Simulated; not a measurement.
# Ag6Bi6Se12, r2SCAN: a self-consistent calculation at fixed positions

Program: an electronic-structure code (development build), plane waves with its own PAW datasets. The cell is a slab in vacuum. It was generated, and needn't be a real material.

## Input

Lengths are in Å, energies in eV and positions fractional. Keys for the starting density, mixing and convergence are left out.

```yaml
crystal:
  lattice:
    - [7.324791, 0.0, 0.0]
    - [-2.525758, -6.605444, 0.0]
    - [0.0, 0.0, 22.394628]
  atoms:
    - { symbol: Ag, position: [0.248913, 0.021379, 0.041205] }
    - { symbol: Ag, position: [0.733682, 0.989851, 0.132938] }
    - { symbol: Ag, position: [0.230012, 0.979688, 0.216659] }
    - { symbol: Ag, position: [0.753073, 0.999506, 0.321721] }
    - { symbol: Ag, position: [0.235394, 0.978116, 0.419257] }
    - { symbol: Ag, position: [0.706216, 0.983798, 0.513514] }
    - { symbol: Bi, position: [0.719512, 0.479098, 0.044184] }
    - { symbol: Bi, position: [0.240515, 0.511842, 0.143915] }
    - { symbol: Bi, position: [0.726483, 0.488144, 0.229688] }
    - { symbol: Bi, position: [0.217729, 0.495083, 0.330529] }
    - { symbol: Bi, position: [0.759144, 0.485899, 0.422188] }
    - { symbol: Bi, position: [0.221825, 0.485585, 0.520644] }
    - { symbol: Se, position: [0.525188, 0.780323, 0.043614] }
    - { symbol: Se, position: [0.011113, 0.781889, 0.135146] }
    - { symbol: Se, position: [0.515025, 0.774096, 0.22335] }
    - { symbol: Se, position: [0.972971, 0.753659, 0.325542] }
    - { symbol: Se, position: [0.48336, 0.785547, 0.412785] }
    - { symbol: Se, position: [0.958628, 0.766215, 0.5136] }
    - { symbol: Se, position: [0.99017, 0.232835, 0.053362] }
    - { symbol: Se, position: [0.461303, 0.218079, 0.131135] }
    - { symbol: Se, position: [0.992225, 0.227688, 0.233964] }
    - { symbol: Se, position: [0.478548, 0.211915, 0.327266] }
    - { symbol: Se, position: [0.983265, 0.205113, 0.424737] }
    - { symbol: Se, position: [0.499974, 0.218339, 0.522859] }
kpoints:
  mp_grid: { grid: [3, 3, 1], shift: [0.0, 0.5, 0.0] }
magnetization:
  spin_polarized: false
scf:
  occupations: { method: methfessel_paxton, width: 0.021 }
  lower_state_search: "off"
hamiltonian:
  pseudopotentials: { kind: paw }
  xc: r2scan
basis:
  ecutwfc: 500
```

## Result

- Free energy: -185829.0216 eV per cell, -7742.8759 eV per atom (its zero depends on the PAW datasets)
- Energy extrapolated to zero smearing: -185829.0213 eV per cell
- Valence electrons: 396
- k-points at the start of the run: 5
- Spin: not polarised

Electrons near each atom are the smooth valence density's integral over a sphere (radii in Å: Ag 1.40, Bi 1.40, Se 1.40). The spheres may overlap, only waves up to 11 Å⁻¹ are summed, and the values aren't ionic charges.

| Atom | Electrons |
|---|---|
| Ag 1 | 17.88 |
| Ag 2 | 18.00 |
| Ag 3 | 17.97 |
| Ag 4 | 17.91 |
| Ag 5 | 17.92 |
| Ag 6 | 17.90 |
| Bi 7 | 12.56 |
| Bi 8 | 12.60 |
| Bi 9 | 12.58 |
| Bi 10 | 12.58 |
| Bi 11 | 12.58 |
| Bi 12 | 12.51 |
| Se 13 | 14.89 |
| Se 14 | 15.00 |
| Se 15 | 14.99 |
| Se 16 | 14.97 |
| Se 17 | 14.92 |
| Se 18 | 14.88 |
| Se 19 | 14.93 |
| Se 20 | 15.01 |
| Se 21 | 14.97 |
| Se 22 | 14.90 |
| Se 23 | 14.90 |
| Se 24 | 14.86 |

Long-wave Fourier components of the smooth valence density, as its integral over the cell times exp(-iG·r), in electrons:

| h k l | d, Å | Re | Im |
|---|---|---|---|
| 0 0 1 | 22.395 | -36.4 | -215 |
| 0 0 2 | 11.197 | 43.8 | -24.7 |
| 0 0 3 | 7.465 | -38.2 | -57.9 |
| 1 0 0 | 6.842 | -0.36 | 4.70 |
| 0 1 0 | 6.605 | 57.0 | 1.43 |
| 1 0 1 | 6.543 | -4.99 | -12.7 |
| 1 0 -1 | 6.543 | -4.14 | -4.36 |
| 0 1 1 | 6.336 | -0.04 | -33.9 |
| 0 1 -1 | 6.336 | -7.05 | 28.1 |
| 1 -1 0 | 5.926 | -1.97 | 0.34 |
| 1 0 2 | 5.838 | -7.30 | 9.57 |
| 1 0 -2 | 5.838 | -3.67 | -3.40 |
| 1 -1 1 | 5.729 | 11.4 | -1.25 |
| 1 -1 -1 | 5.729 | 7.23 | -1.54 |

This state isn't known to be the ground state.
